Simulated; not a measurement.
# H6O4Ca2, a composed functional: a self-consistent calculation at fixed positions

Program: an electronic-structure code (development build), plane waves with its own PAW datasets. The cell is a known structure type with other elements put in, at an estimated volume. It was generated, and needn't be a real material.

## Input

Lengths are in Å, energies in eV and positions fractional. Keys for the starting density, mixing and convergence are left out.

```yaml
crystal:
  lattice:
    - [4.050846, 4.540026, 0.0]
    - [4.050846, -4.540026, 0.0]
    - [1.216595, 0.0, -3.288902]
  atoms:
    - { symbol: H, position: [0.225, 0.989, 0.996] }
    - { symbol: H, position: [0.011, 0.775, 0.004] }
    - { symbol: H, position: [0.775, 0.011, 0.004] }
    - { symbol: H, position: [0.989, 0.225, 0.996] }
    - { symbol: O, position: [0.2066, 0.7934, 0.0] }
    - { symbol: O, position: [0.7934, 0.2066, 0.0] }
    - { symbol: Ca, position: [0.3474, 0.6526, 0.5] }
    - { symbol: Ca, position: [0.6526, 0.3474, 0.5] }
    - { symbol: H, position: [0.237, 0.237, 0.369] }
    - { symbol: H, position: [0.763, 0.763, 0.631] }
    - { symbol: O, position: [0.2857, 0.2857, 0.6048] }
    - { symbol: O, position: [0.7143, 0.7143, 0.3952] }
kpoints:
  mp_grid: { grid: [3, 3, 6], shift: [0.5, 0.5, 0.0] }
magnetization:
  spin_polarized: false
scf:
  occupations: { method: fermi_dirac, width: 0.0195 }
  lower_state_search: "off"
hamiltonian:
  pseudopotentials: { kind: paw }
  xc: { exchange: { pbe: 0.37, rpw86: 0.63 }, correlation: pbe }
basis:
  ecutwfc: 420
```

## Result

- Free energy: -6038.3949 eV per cell, -503.1996 eV per atom (its zero depends on the PAW datasets)
- Energy extrapolated to zero smearing: -6038.3930 eV per cell
- Valence electrons: 50
- k-points at the start of the run: 20
- Spin: not polarised

Electrons near each atom are the smooth valence density's integral over a sphere (radii in Å: H 0.66, O 0.95, Ca 1.40). The spheres may overlap, only waves up to 11 Å⁻¹ are summed, and the values aren't ionic charges.

| Atom | Electrons |
|---|---|
| H 1 | 0.66 |
| H 2 | 0.66 |
| H 3 | 0.66 |
| H 4 | 0.66 |
| O 5 | 5.80 |
| O 6 | 5.80 |
| Ca 7 | 8.93 |
| Ca 8 | 8.93 |
| H 9 | 0.91 |
| H 10 | 0.91 |
| O 11 | 5.82 |
| O 12 | 5.82 |

Long-wave Fourier components of the smooth valence density, as its integral over the cell times exp(-iG·r), in electrons:

| h k l | d, Å | Re | Im |
|---|---|---|---|
| 0 1 0 | 5.827 | -6.90 | 0.00 |
| 1 0 0 | 5.827 | -6.90 | 0.00 |
| 1 -1 0 | 4.540 | -1.50 | 0.00 |
| 1 1 0 | 3.799 | 13.7 | 0.00 |
| 0 0 1 | 3.289 | -8.89 | 0.00 |
| 0 1 1 | 3.259 | 17.3 | 0.00 |
| 1 0 1 | 3.259 | 17.3 | 0.00 |
| 1 1 1 | 3.069 | 2.77 | 0.00 |
| 0 2 0 | 2.914 | -20.4 | 0.00 |
| 2 0 0 | 2.914 | -20.4 | 0.00 |
| 1 -2 0 | 2.812 | 1.30 | 0.00 |
| 2 -1 0 | 2.812 | 1.30 | 0.00 |
| 1 -1 1 | 2.663 | -10.7 | 0.00 |
| 1 -1 -1 | 2.663 | -10.7 | 0.00 |

This state isn't known to be the ground state.
